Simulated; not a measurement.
# B4Rh5Ca2, r2SCAN: a self-consistent calculation at fixed positions

Program: an electronic-structure code (development build), plane waves with its own PAW datasets. The cell is strained, with displaced atoms. It was generated, and needn't be a real material.

## Input

Lengths are in Å, energies in eV and positions fractional. Keys for the starting density, mixing and convergence are left out.

```yaml
crystal:
  lattice:
    - [-5.529935, 0.038265, 0.098568]
    - [2.663692, -0.050109, 5.405364]
    - [2.730883, 4.890098, -0.076139]
  atoms:
    - { symbol: B, position: [0.49822, 0.266611, 0.672927] }
    - { symbol: B, position: [0.802388, 0.262955, 0.332076] }
    - { symbol: B, position: [0.557254, 0.722473, 0.318941] }
    - { symbol: B, position: [0.217533, 0.744572, 0.677634] }
    - { symbol: Rh, position: [0.242899, 0.460998, 0.498669] }
    - { symbol: Rh, position: [0.737182, 0.497103, 0.487492] }
    - { symbol: Rh, position: [0.497138, 0.985798, 0.997993] }
    - { symbol: Ca, position: [0.164371, 0.287308, 0.034959] }
    - { symbol: Ca, position: [0.856951, 0.715624, 0.992974] }
    - { symbol: Rh, position: [0.00175, 0.025255, 0.505774] }
    - { symbol: Rh, position: [0.495213, 0.999095, 0.48289] }
kpoints:
  mp_grid: { grid: [4, 4, 4], shift: [0.5, 0.0, 0.5] }
magnetization:
  spin_polarized: false
scf:
  occupations: { method: fermi_dirac, width: 0.0762 }
  lower_state_search: "off"
hamiltonian:
  pseudopotentials: { kind: paw }
  xc: r2scan
basis:
  ecutwfc: 500
```

## Result

- Free energy: -36351.6682 eV per cell, -3304.6971 eV per atom (its zero depends on the PAW datasets)
- Energy extrapolated to zero smearing: -36351.6276 eV per cell
- Valence electrons: 117
- k-points at the start of the run: 32
- Spin: not polarised

Electrons near each atom are the smooth valence density's integral over a sphere (radii in Å: B 1.15, Rh 1.40, Ca 1.40). The spheres may overlap, only waves up to 11 Å⁻¹ are summed, and the values aren't ionic charges.

| Atom | Electrons |
|---|---|
| B 1 | 3.28 |
| B 2 | 3.38 |
| B 3 | 3.25 |
| B 4 | 2.93 |
| Rh 5 | 16.97 |
| Rh 6 | 17.09 |
| Rh 7 | 16.65 |
| Ca 8 | 8.56 |
| Ca 9 | 8.49 |
| Rh 10 | 16.81 |
| Rh 11 | 16.68 |

Long-wave Fourier components of the smooth valence density, as its integral over the cell times exp(-iG·r), in electrons:

| h k l | d, Å | Re | Im |
|---|---|---|---|
| 0 1 0 | 5.452 | 10.4 | -4.74 |
| 0 0 1 | 4.909 | -31.2 | -3.41 |
| 1 0 0 | 4.472 | -8.85 | -0.78 |
| 1 0 -1 | 4.445 | -7.31 | -1.36 |
| 1 -1 0 | 4.385 | -3.08 | 1.74 |
| 1 -1 -1 | 4.324 | -10.5 | -1.01 |
| 0 1 -1 | 3.669 | 11.2 | 5.80 |
| 0 1 1 | 3.627 | 7.90 | 7.38 |
| 1 1 -1 | 2.948 | -15.3 | -0.43 |
| 1 1 0 | 2.945 | -20.4 | -3.11 |
| 1 -2 0 | 2.871 | -23.2 | 5.49 |
| 1 -2 -1 | 2.844 | -12.8 | -3.94 |
| 2 -1 -1 | 2.763 | -14.8 | -2.44 |
| 1 0 1 | 2.748 | -1.39 | 0.46 |

This state isn't known to be the ground state.
